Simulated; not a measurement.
# Yb2Zn2Sn2, PBE with spin-orbit coupling: a self-consistent calculation at fixed positions

Program: an electronic-structure code (development build), plane waves with its own PAW datasets. The cell is strained, with displaced atoms. It was generated, and needn't be a real material.

## Input

Lengths are in Å, energies in eV and positions fractional. Keys for the starting density, mixing and convergence are left out.

```yaml
crystal:
  lattice:
    - [2.436835, 4.132374, -0.02271]
    - [-2.371067, 4.094403, -0.019922]
    - [-0.004483, -0.039581, 7.590809]
  atoms:
    - { symbol: Yb, position: [0.983915, 0.026511, 0.269111], spin: 1, spin_axis: [-0.00059, -0.00521, 0.99999] }
    - { symbol: Yb, position: [0.970521, 0.017198, 0.736538], spin: 1, spin_axis: [-0.00059, -0.00521, 0.99999] }
    - { symbol: Zn, position: [0.349201, 0.356774, 0.067553] }
    - { symbol: Zn, position: [0.690549, 0.647644, 0.573849] }
    - { symbol: Sn, position: [0.328633, 0.330682, 0.484404] }
    - { symbol: Sn, position: [0.643575, 0.684826, 0.986432] }
kpoints:
  mp_grid: { grid: [4, 5, 3], shift: [0.5, 0.5, 0.0] }
magnetization:
  noncollinear: true
  spin_orbit: true
scf:
  occupations: { method: fermi_dirac }
hamiltonian:
  pseudopotentials: { kind: paw_fr }
  xc: pbe
basis:
  ecutwfc: 420
```

## Result

- Free energy: -46315.6240 eV per cell, -7719.2707 eV per atom (its zero depends on the PAW datasets)
- Energy extrapolated to zero smearing: -46315.5117 eV per cell
- Valence electrons: 100
- k-points at the start of the run: 60
- Spin: spinor wavefunctions, with every site's spin moment under 0.01 μB

Electrons near each atom are the smooth valence density's integral over a sphere (radii in Å: Yb 1.40, Zn 1.40, Sn 1.40). The spheres may overlap, only waves up to 11 Å⁻¹ are summed, and the values aren't ionic charges.

| Atom | Electrons |
|---|---|
| Yb 1 | 21.99 |
| Yb 2 | 21.99 |
| Zn 3 | 11.19 |
| Zn 4 | 11.23 |
| Sn 5 | 12.33 |
| Sn 6 | 12.30 |

Long-wave Fourier components of the smooth valence density, as its integral over the cell times exp(-iG·r), in electrons:

| h k l | d, Å | Re | Im |
|---|---|---|---|
| 0 0 1 | 7.590 | -4.34 | 0.32 |
| 1 0 0 | 4.180 | 17.4 | 5.67 |
| 0 1 0 | 4.122 | 16.9 | -4.64 |
| 1 1 0 | 4.113 | 19.9 | 0.92 |
| 0 0 2 | 3.795 | -5.07 | -9.86 |
| 1 0 -1 | 3.671 | 3.01 | 0.17 |
| 1 0 1 | 3.652 | -17.0 | 1.17 |
| 1 1 -1 | 3.632 | -7.18 | -0.09 |
| 0 1 -1 | 3.629 | 5.78 | 3.98 |
| 0 1 1 | 3.616 | -12.1 | 4.39 |
| 1 1 1 | 3.600 | 5.09 | -2.00 |
| 1 0 -2 | 2.818 | -45.3 | -10.5 |
| 1 1 -2 | 2.804 | -43.0 | -4.20 |
| 1 0 2 | 2.801 | -42.0 | 0.58 |

This state isn't known to be the ground state.
